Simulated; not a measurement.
# V8Be4C2, a composed functional: a self-consistent calculation at fixed positions

Program: an electronic-structure code (development build), plane waves with its own PAW datasets. The cell is a stack of two films. It was generated, and needn't be a real material.

## Input

Lengths are in Å, energies in eV and positions fractional. Keys for the starting density, mixing and convergence are left out.

```yaml
crystal:
  lattice:
    - [2.864268, 0.000219, -8.7e-05]
    - [-1.211728, 2.578337, 0.000565]
    - [-0.000651, 0.004369, 21.349591]
  atoms:
    - { symbol: V, position: [0.427362, 0.419865, 0.044877], spin: 2.0 }
    - { symbol: V, position: [0.91806, 0.905718, 0.135788], spin: 2.0 }
    - { symbol: V, position: [0.429265, 0.40714, 0.225863], spin: 2.0 }
    - { symbol: V, position: [0.92837, 0.9217, 0.315844], spin: 2.0 }
    - { symbol: V, position: [0.418555, 0.433534, 0.405319], spin: 2.0 }
    - { symbol: V, position: [0.951167, 0.93457, 0.493421], spin: 2.0 }
    - { symbol: V, position: [0.426853, 0.424591, 0.583824], spin: 2.0 }
    - { symbol: V, position: [0.935099, 0.912814, 0.67372], spin: 2.0 }
    - { symbol: Be, position: [0.049487, 0.124939, 0.817351] }
    - { symbol: Be, position: [0.387507, 0.809348, 0.948631] }
    - { symbol: Be, position: [0.386871, 0.766152, 0.753927] }
    - { symbol: Be, position: [0.718974, 0.444452, 0.883591] }
    - { symbol: C, position: [0.740348, 0.477122, 0.787089] }
    - { symbol: C, position: [0.062851, 0.127828, 0.918712] }
kpoints:
  mp_grid: { grid: [7, 7, 1], shift: [0.5, 0.0, 0.0] }
magnetization:
  spin_polarized: true
scf:
  occupations: { method: fermi_dirac }
hamiltonian:
  pseudopotentials: { kind: paw }
  xc:
    exchange: { pbe: { weight: 1.0, kappa: 0.923, mu: 0.2184 } }
    correlation: lyp
basis:
  ecutwfc: 420
```

## Result

- Free energy: -24181.9567 eV per cell, -1727.2826 eV per atom (its zero depends on the PAW datasets)
- Energy extrapolated to zero smearing: -24181.7600 eV per cell
- Valence electrons: 120
- k-points at the start of the run: 25
- Spin: collinear, with every site's spin moment under 0.01 μB

Electrons near each atom are the smooth valence density's integral over a sphere (radii in Å: V 1.40, Be 1.31, C 1.06). The spheres may overlap, only waves up to 11 Å⁻¹ are summed, and the values aren't ionic charges.

| Atom | Electrons |
|---|---|
| V 1 | 12.23 |
| V 2 | 12.45 |
| V 3 | 12.47 |
| V 4 | 12.48 |
| V 5 | 12.51 |
| V 6 | 12.50 |
| V 7 | 12.46 |
| V 8 | 12.37 |
| Be 9 | 3.20 |
| Be 10 | 3.07 |
| Be 11 | 3.21 |
| Be 12 | 3.05 |
| C 13 | 4.17 |
| C 14 | 4.12 |

Long-wave Fourier components of the smooth valence density, as its integral over the cell times exp(-iG·r), in electrons:

| h k l | d, Å | Re | Im |
|---|---|---|---|
| 0 0 1 | 21.350 | -14.4 | -16.2 |
| 0 0 2 | 10.675 | 1.78 | -12.6 |
| 0 0 3 | 7.117 | 2.66 | -2.24 |
| 0 0 4 | 5.337 | -3.60 | -0.96 |
| 0 0 5 | 4.270 | -2.36 | -5.64 |
| 0 0 6 | 3.558 | 0.21 | -2.42 |
| 0 0 7 | 3.050 | -4.40 | -1.60 |
| 0 0 8 | 2.669 | -7.14 | -8.74 |
| 1 0 0 | 2.592 | 2.00 | -0.37 |
| 0 1 0 | 2.578 | -0.71 | -0.89 |
| 1 0 1 | 2.574 | -6.10 | 3.66 |
| 1 0 -1 | 2.573 | -0.81 | -4.69 |
| 0 1 1 | 2.560 | -4.50 | -1.36 |
| 0 1 -1 | 2.560 | -2.07 | -5.13 |

This state isn't known to be the ground state.
